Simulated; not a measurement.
# K2Sb2O6, a composed functional: a self-consistent calculation at fixed positions

Program: an electronic-structure code (development build), plane waves with its own PAW datasets. The cell is strained, with displaced atoms. It was generated, and needn't be a real material.

## Input

Lengths are in Å, energies in eV and positions fractional. Keys for the starting density, mixing and convergence are left out.

```yaml
crystal:
  lattice:
    - [2.084724, -4.874869, -0.001857]
    - [2.093871, -1.988969, -4.45091]
    - [4.659454, 4.878431, -0.009689]
  atoms:
    - { symbol: K, position: [0.700148, 0.65339, 0.076015] }
    - { symbol: K, position: [0.289062, 0.366515, 0.935465] }
    - { symbol: Sb, position: [0.315641, 0.826275, 0.484755] }
    - { symbol: Sb, position: [0.66865, 0.193855, 0.514814] }
    - { symbol: O, position: [0.724506, 0.760463, 0.648971] }
    - { symbol: O, position: [0.131898, 0.126175, 0.687746] }
    - { symbol: O, position: [0.437495, 0.494975, 0.66568] }
    - { symbol: O, position: [0.223369, 0.252093, 0.343892] }
    - { symbol: O, position: [0.869873, 0.920326, 0.326456] }
    - { symbol: O, position: [0.582006, 0.498865, 0.344782] }
kpoints:
  mp_grid: { grid: [3, 2, 2], shift: [0, 0, 0] }
magnetization:
  spin_polarized: false
scf:
  occupations: { method: fermi_dirac }
hamiltonian:
  pseudopotentials: { kind: paw }
  xc:
    exchange: pbe
    correlation: pbe
    exx: { coeff: 0.43, omega: 0.266 }
basis:
  ecutwfc: 420
```

## Result

The hybrid ran on the mesh above. Its free energy and density were then corrected to a 5×4×3 mesh, by adding the change that a PBE run showed between the two meshes.

- Free energy: -19460.4963 eV per cell, -1946.0496 eV per atom (its zero depends on the PAW datasets)
- Valence electrons: 84
- k-points at the start of the run: 8
- Spin: not polarised

Electrons near each atom are the smooth valence density's integral over a sphere (radii in Å: K 1.40, Sb 1.40, O 0.95). The spheres may overlap, only waves up to 11 Å⁻¹ are summed, and the values aren't ionic charges.

| Atom | Electrons |
|---|---|
| K 1 | 7.98 |
| K 2 | 7.98 |
| Sb 3 | 14.15 |
| Sb 4 | 14.02 |
| O 5 | 5.80 |
| O 6 | 5.69 |
| O 7 | 5.93 |
| O 8 | 5.72 |
| O 9 | 5.78 |
| O 10 | 5.97 |

Long-wave Fourier components of the smooth valence density, as its integral over the cell times exp(-iG·r), in electrons:

| h k l | d, Å | Re | Im |
|---|---|---|---|
| 0 0 1 | 6.005 | -29.0 | -0.22 |
| 1 1 0 | 4.452 | 6.21 | -1.95 |
| 1 0 -1 | 4.451 | 2.42 | 0.74 |
| 0 1 0 | 4.448 | -1.45 | -1.56 |
| 0 1 1 | 4.099 | -10.5 | 0.38 |
| 1 1 -1 | 4.090 | -18.9 | 1.88 |
| 1 0 0 | 4.087 | -15.2 | -0.04 |
| 1 0 -2 | 3.219 | -21.2 | -2.51 |
| 1 1 1 | 3.218 | -17.2 | 0.53 |
| 0 1 -1 | 3.210 | -14.1 | 1.43 |
| 0 0 2 | 3.002 | 10.6 | 0.22 |
| 0 1 2 | 2.840 | 9.21 | 1.40 |
| 1 1 -2 | 2.833 | 12.2 | -0.37 |
| 1 0 1 | 2.831 | 11.1 | -1.92 |

This state isn't known to be the ground state.
